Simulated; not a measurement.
# O3LaV, PBEsol with spin-orbit coupling: a self-consistent calculation at fixed positions

Program: an electronic-structure code (development build), plane waves with its own PAW datasets. The cell is strained, with displaced atoms. It was generated, and needn't be a real material.

## Input

Lengths are in Å, energies in eV and positions fractional. Keys for the starting density, mixing and convergence are left out.

```yaml
crystal:
  lattice:
    - [4.049874, -0.016201, 0.009404]
    - [-0.016201, 3.987989, 0.039502]
    - [0.009404, 0.039502, 4.046458]
  atoms:
    - { symbol: O, position: [0.500417, 0.494193, 0.001477] }
    - { symbol: O, position: [0.005568, 0.503476, 0.500779] }
    - { symbol: O, position: [0.500613, 0.989996, 0.507071] }
    - { symbol: La, position: [0.997492, 0.010612, 0.991706] }
    - { symbol: V, position: [0.516071, 0.504309, 0.502751], spin: 2, spin_axis: [0.00232, 0.00976, 0.99995] }
kpoints:
  mp_grid: { grid: [5, 5, 5], shift: [0.0, 0.5, 0.5] }
magnetization:
  noncollinear: true
  spin_orbit: true
scf:
  occupations: { method: fermi_dirac }
hamiltonian:
  pseudopotentials: { kind: paw_fr }
  xc: pbesol
basis:
  ecutwfc: 420
```

## Result

- Free energy: -10740.9939 eV per cell, -2148.1988 eV per atom (its zero depends on the PAW datasets)
- Energy extrapolated to zero smearing: -10740.9446 eV per cell
- Valence electrons: 42
- k-points at the start of the run: 125
- Spin: spinor wavefunctions
- Total spin moment of the cell: about (0.0, 0.0, 1.9) μB

Electrons near each atom are the smooth valence density's integral over a sphere (radii in Å: O 0.95, La 1.40, V 1.40). The spheres may overlap, only waves up to 11 Å⁻¹ are summed, and the values aren't ionic charges. The spin moments are the program's own, under a smooth weight round each atom that overlaps its neighbours', so an atom can show some of a neighbour's spin and they needn't add up to the total.

| Atom | Electrons | Spin moment (x, y, z), μB |
|---|---|---|
| O 1 | 5.64 | 0.00, 0.00, 0.15 |
| O 2 | 5.64 | 0.00, 0.00, 0.16 |
| O 3 | 5.65 | 0.00, 0.00, 0.16 |
| La 4 | 8.04 | 0.00, 0.00, 0.07 |
| V 5 | 12.88 | 0.00, 0.01, 1.49 |

Long-wave Fourier components of the smooth valence density, as its integral over the cell times exp(-iG·r), in electrons:

| h k l | d, Å | Re | Im |
|---|---|---|---|
| 1 0 0 | 4.050 | -9.03 | 0.94 |
| 0 0 1 | 4.046 | -9.07 | 0.70 |
| 0 1 0 | 3.987 | -9.09 | 0.12 |
| 1 0 1 | 2.869 | 7.26 | -0.68 |
| 0 1 1 | 2.868 | 7.33 | -0.73 |
| 1 0 -1 | 2.855 | 7.25 | -0.53 |
| 1 -1 0 | 2.853 | 7.25 | -0.11 |
| 1 1 0 | 2.830 | 7.14 | -1.07 |
| 0 1 -1 | 2.812 | 7.14 | -1.24 |
| 1 -1 -1 | 2.343 | 6.60 | 0.23 |
| 1 1 1 | 2.338 | 6.63 | 0.91 |
| 1 -1 1 | 2.320 | 6.45 | 0.28 |
| 1 1 -1 | 2.300 | 6.38 | 0.85 |
| 2 0 0 | 2.025 | 16.3 | -1.36 |

This state isn't known to be the ground state.
